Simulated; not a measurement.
# F6MnRb2Na, r2SCAN: a self-consistent calculation at fixed positions

Program: an electronic-structure code (development build), plane waves with its own PAW datasets. The cell is strained, with displaced atoms. It was generated, and needn't be a real material.

## Input

Lengths are in Å, energies in eV and positions fractional. Keys for the starting density, mixing and convergence are left out.

```yaml
crystal:
  lattice:
    - [-0.000598, 5.918758, 0.00225]
    - [5.923409, -0.000598, -0.002423]
    - [2.963179, 2.957433, -4.332723]
  atoms:
    - { symbol: F, position: [0.216417, 0.247149, 0.545214] }
    - { symbol: F, position: [0.780621, 0.779333, 0.457867] }
    - { symbol: Mn, position: [0.984821, 0.977319, 0.998525] }
    - { symbol: Rb, position: [0.733878, 0.256404, 0.505399] }
    - { symbol: Rb, position: [0.257336, 0.777692, 0.502414] }
    - { symbol: F, position: [0.204734, 0.22633, 0.023295] }
    - { symbol: F, position: [0.22099, 0.782721, 0.009789] }
    - { symbol: F, position: [0.773905, 0.789031, 0.994531] }
    - { symbol: F, position: [0.794377, 0.208334, 0.987696] }
    - { symbol: Na, position: [0.48742, 0.521291, 0.994277] }
kpoints:
  mp_grid: { grid: [4, 4, 4], shift: [0.5, 0.0, 0.0] }
magnetization:
  spin_polarized: false
scf:
  occupations: { method: fermi_dirac, width: 0.0139 }
  lower_state_search: "off"
hamiltonian:
  pseudopotentials: { kind: paw }
  xc: r2scan
basis:
  ecutwfc: 500
```

## Result

- Free energy: -16816.4648 eV per cell, -1681.6465 eV per atom (its zero depends on the PAW datasets)
- Energy extrapolated to zero smearing: -16816.4497 eV per cell
- Valence electrons: 84
- k-points at the start of the run: 32
- Spin: not polarised

Electrons near each atom are the smooth valence density's integral over a sphere (radii in Å: F 0.96, Mn 1.40, Rb 1.40, Na 1.40). The spheres may overlap, only waves up to 11 Å⁻¹ are summed, and the values aren't ionic charges.

| Atom | Electrons |
|---|---|
| F 1 | 6.73 |
| F 2 | 6.73 |
| Mn 3 | 16.20 |
| Rb 4 | 7.47 |
| Rb 5 | 7.46 |
| F 6 | 6.72 |
| F 7 | 6.78 |
| F 8 | 6.83 |
| F 9 | 6.78 |
| Na 10 | 8.35 |

Long-wave Fourier components of the smooth valence density, as the integral over the cell of the density times exp(-iG·r), in electrons:

| h k l | d, Å | Re | Im |
|---|---|---|---|
| 0 1 1 | 4.892 | 11.5 | 2.42 |
| 1 0 0 | 4.889 | 12.2 | 0.52 |
| 0 1 0 | 4.888 | 12.5 | 2.46 |
| 1 0 1 | 4.886 | 10.3 | 0.24 |
| 0 0 1 | 4.333 | 20.6 | 0.18 |
| 1 -1 0 | 4.187 | 21.5 | 2.93 |
| 1 1 1 | 4.186 | 20.7 | 3.22 |
| 1 -1 -1 | 3.013 | 16.1 | 3.57 |
| 1 1 2 | 3.011 | 14.3 | 3.63 |
| 1 1 0 | 3.010 | 15.2 | 1.77 |
| 1 -1 1 | 3.009 | 15.0 | 2.64 |
| 0 2 1 | 2.962 | 15.1 | -1.43 |
| 2 0 1 | 2.959 | 15.1 | 3.76 |
| 0 1 2 | 2.597 | 2.70 | 2.41 |

This state isn't known to be the ground state. Spin polarisation was switched off, and a magnetic state may lie much lower.
